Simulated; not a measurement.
# NiO2H2, a composed functional: a self-consistent calculation at fixed positions

Program: an electronic-structure code (development build), plane waves with its own PAW datasets. The cell is a known structure type with other elements put in, at an estimated volume. It was generated, and needn't be a real material.

## Input

Lengths are in Å, energies in eV and positions fractional. Keys for the starting density, mixing and convergence are left out.

```yaml
crystal:
  lattice:
    - [3.05111533, 0.0, 0.0]
    - [-1.52555716, 2.6423454, 0.0]
    - [0.0, 0.0, 4.63191808]
  atoms:
    - { symbol: Ni, position: [0.0, 0.0, 0.0], spin: 2.0 }
    - { symbol: O, position: [0.3333, 0.6667, 0.7813], spin: 0.0 }
    - { symbol: O, position: [0.6667, 0.3333, 0.2187], spin: 0.0 }
    - { symbol: H, position: [0.3616, 0.6384, 0.5839], spin: 0.0 }
    - { symbol: H, position: [0.6384, 0.3616, 0.4161], spin: 0.0 }
kpoints:
  mp_grid: { grid: [4, 4, 2], shift: [0, 0, 0] }
magnetization:
  spin_polarized: true
scf:
  occupations: { method: fermi_dirac, width: 0.03 }
hamiltonian:
  pseudopotentials: { kind: paw }
  xc:
    exchange: pbe
    correlation: pbe
    exx: { coeff: 0.145, omega: 0.287 }
basis:
  ecutwfc: 420
```

## Result

The hybrid ran on the mesh above. Its free energy and density were then corrected to a 7×7×4 mesh, by adding the change that a PBE run showed between the two meshes.

- Free energy: -7004.8977 eV per cell, -1400.9795 eV per atom (its zero depends on the PAW datasets)
- Valence electrons: 32
- k-points at the start of the run: 14
- Spin: collinear
- Total spin moment of the cell: about 2.0 μB

Electrons near each atom are the smooth valence density's integral over a sphere (radii in Å: Ni 1.38, O 0.95, H 0.66). The spheres may overlap, only waves up to 11 Å⁻¹ are summed, and the values aren't ionic charges. The spin moments are the program's own, from other spheres that don't overlap.

| Atom | Electrons | Spin moment, μB |
|---|---|---|
| Ni 1 | 17.87 | 1.67 |
| O 2 | 5.96 | 0.06 |
| O 3 | 5.96 | 0.06 |
| H 4 | 1.18 | 0.00 |
| H 5 | 1.18 | 0.00 |

Long-wave Fourier components of the smooth valence density, as its integral over the cell times exp(-iG·r), in electrons:

| h k l | d, Å | Re | Im |
|---|---|---|---|
| 0 0 1 | 4.632 | 16.5 | 0.00 |
| 0 1 0 | 2.642 | 7.96 | 0.00 |
| 1 0 0 | 2.642 | 7.96 | 0.00 |
| 1 -1 0 | 2.642 | 8.38 | 0.00 |
| 0 0 2 | 2.316 | 5.15 | 0.00 |
| 0 1 1 | 2.295 | 4.90 | 0.00 |
| 0 1 -1 | 2.295 | 17.8 | 0.00 |
| 1 0 1 | 2.295 | 17.8 | 0.00 |
| 1 0 -1 | 2.295 | 4.90 | 0.00 |
| 1 -1 1 | 2.295 | 4.53 | 0.00 |
| 1 -1 -1 | 2.295 | 17.6 | 0.00 |
| 0 1 2 | 1.742 | 10.2 | 0.00 |
| 0 1 -2 | 1.742 | 12.6 | 0.00 |
| 1 0 2 | 1.742 | 12.6 | 0.00 |

This state isn't known to be the ground state.
